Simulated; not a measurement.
# NaI, revPBE: a self-consistent calculation at fixed positions

Program: an electronic-structure code (development build), plane waves with its own PAW datasets. The cell matches entry 9008681 of the Crystallography Open Database, at 0.976 times its volume per atom.

## Input

Lengths are in Å, energies in eV and positions fractional. Keys for the starting density, mixing and convergence are left out.

```yaml
crystal:
  lattice:
    - [0.0, 3.210237, 3.210237]
    - [3.210237, 0.0, 3.210237]
    - [3.210237, 3.210237, 0.0]
  atoms:
    - { symbol: Na, position: [0.0, 0.0, 0.0] }
    - { symbol: I, position: [0.5, 0.5, 0.5] }
kpoints:
  mp_grid: { grid: [5, 5, 5], shift: [0.0, 0.0, 0.0] }
magnetization:
  spin_polarized: false
scf:
  occupations: { method: cold, width: 0.2796 }
  lower_state_search: "off"
hamiltonian:
  pseudopotentials: { kind: paw }
  xc: revpbe
basis:
  ecutwfc: 420
```

## Result

- Free energy: -9010.3294 eV per cell, -4505.1647 eV per atom (its zero depends on the PAW datasets)
- Energy extrapolated to zero smearing: -9010.3294 eV per cell
- Valence electrons: 26
- k-points at the start of the run: 10
- Spin: not polarised

Electrons near each atom are the smooth valence density's integral over a sphere (radii in Å: Na 1.40, I 1.40). The spheres may overlap, only waves up to 11 Å⁻¹ are summed, and the values aren't ionic charges.

| Atom | Electrons |
|---|---|
| Na 1 | 8.19 |
| I 2 | 15.18 |

Long-wave Fourier components of the smooth valence density, as its integral over the cell times exp(-iG·r), in electrons:

| h k l | d, Å | Re | Im |
|---|---|---|---|
| 0 0 1 | 3.707 | -4.79 | 0.00 |
| 0 1 0 | 3.707 | -4.79 | 0.00 |
| 1 0 0 | 3.707 | -4.79 | 0.00 |
| 1 1 1 | 3.707 | -4.79 | 0.00 |
| 0 1 1 | 3.210 | 17.5 | 0.00 |
| 1 0 1 | 3.210 | 17.5 | 0.00 |
| 1 1 0 | 3.210 | 17.5 | 0.00 |
| 0 1 -1 | 2.270 | 13.4 | 0.00 |
| 1 0 -1 | 2.270 | 13.4 | 0.00 |
| 1 1 2 | 2.270 | 13.4 | 0.00 |
| 1 2 1 | 2.270 | 13.4 | 0.00 |
| 1 -1 0 | 2.270 | 13.4 | 0.00 |
| 2 1 1 | 2.270 | 13.4 | 0.00 |
| 0 1 2 | 1.936 | -0.95 | 0.00 |

This state isn't known to be the ground state.
